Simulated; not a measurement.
# Pb4Pt4, a composed functional: a self-consistent calculation at fixed positions

Program: an electronic-structure code (development build), plane waves with its own PAW datasets. The cell is a slab in vacuum. It was generated, and needn't be a real material.

## Input

Lengths are in Å, energies in eV and positions fractional. Keys for the starting density, mixing and convergence are left out.

```yaml
crystal:
  lattice:
    - [4.256679, 0.0, 0.0]
    - [-2.163759, -6.638883, 0.0]
    - [0.0, 0.0, 14.346092]
  atoms:
    - { symbol: Pb, position: [0.257223, 0.786942, 0.159129] }
    - { symbol: Pb, position: [0.596409, 0.481381, 0.36704] }
    - { symbol: Pb, position: [0.046285, 0.440163, 0.041639] }
    - { symbol: Pb, position: [0.391091, 0.117317, 0.259014] }
    - { symbol: Pt, position: [0.869629, 0.05665, 0.138505] }
    - { symbol: Pt, position: [0.225123, 0.751315, 0.345068] }
    - { symbol: Pt, position: [0.60059, 0.494247, 0.170454] }
    - { symbol: Pt, position: [0.939852, 0.217811, 0.380283] }
kpoints:
  mp_grid: { grid: [5, 3, 1], shift: [0.0, 0.5, 0.0] }
magnetization:
  spin_polarized: false
scf:
  occupations: { method: fermi_dirac }
  lower_state_search: "off"
hamiltonian:
  pseudopotentials: { kind: paw }
  xc: { exchange: { slater: 0.54, b88: 0.46 }, correlation: pbe }
basis:
  ecutwfc: 420
```

## Result

- Free energy: -96202.0072 eV per cell, -12025.2509 eV per atom (its zero depends on the PAW datasets)
- Energy extrapolated to zero smearing: -96201.9265 eV per cell
- Valence electrons: 128
- k-points at the start of the run: 8
- Spin: not polarised

Electrons near each atom are the smooth valence density's integral over a sphere (radii in Å: Pb 1.40, Pt 1.40). The spheres may overlap, only waves up to 11 Å⁻¹ are summed, and the values aren't ionic charges.

| Atom | Electrons |
|---|---|
| Pb 1 | 12.27 |
| Pb 2 | 12.12 |
| Pb 3 | 12.02 |
| Pb 4 | 12.30 |
| Pt 5 | 16.91 |
| Pt 6 | 16.86 |
| Pt 7 | 16.91 |
| Pt 8 | 16.83 |

Long-wave Fourier components of the smooth valence density, as its integral over the cell times exp(-iG·r), in electrons:

| h k l | d, Å | Re | Im |
|---|---|---|---|
| 0 0 1 | 14.346 | 7.54 | -93.9 |
| 0 0 2 | 7.173 | -24.5 | -2.12 |
| 0 1 0 | 6.639 | -8.98 | -8.09 |
| 0 1 1 | 6.025 | -4.76 | 2.76 |
| 0 1 -1 | 6.025 | 0.48 | 1.15 |
| 0 1 2 | 4.872 | -5.84 | -10.8 |
| 0 1 -2 | 4.872 | -15.3 | -0.61 |
| 0 0 3 | 4.782 | 3.68 | -25.7 |
| 1 -1 0 | 4.060 | -11.1 | 3.64 |
| 1 0 0 | 4.047 | 6.53 | -3.38 |
| 1 -1 1 | 3.906 | -3.79 | 10.2 |
| 1 -1 -1 | 3.906 | 5.10 | -0.27 |
| 1 0 1 | 3.895 | 0.82 | 6.12 |
| 1 0 -1 | 3.895 | 8.18 | -0.33 |

This state isn't known to be the ground state.
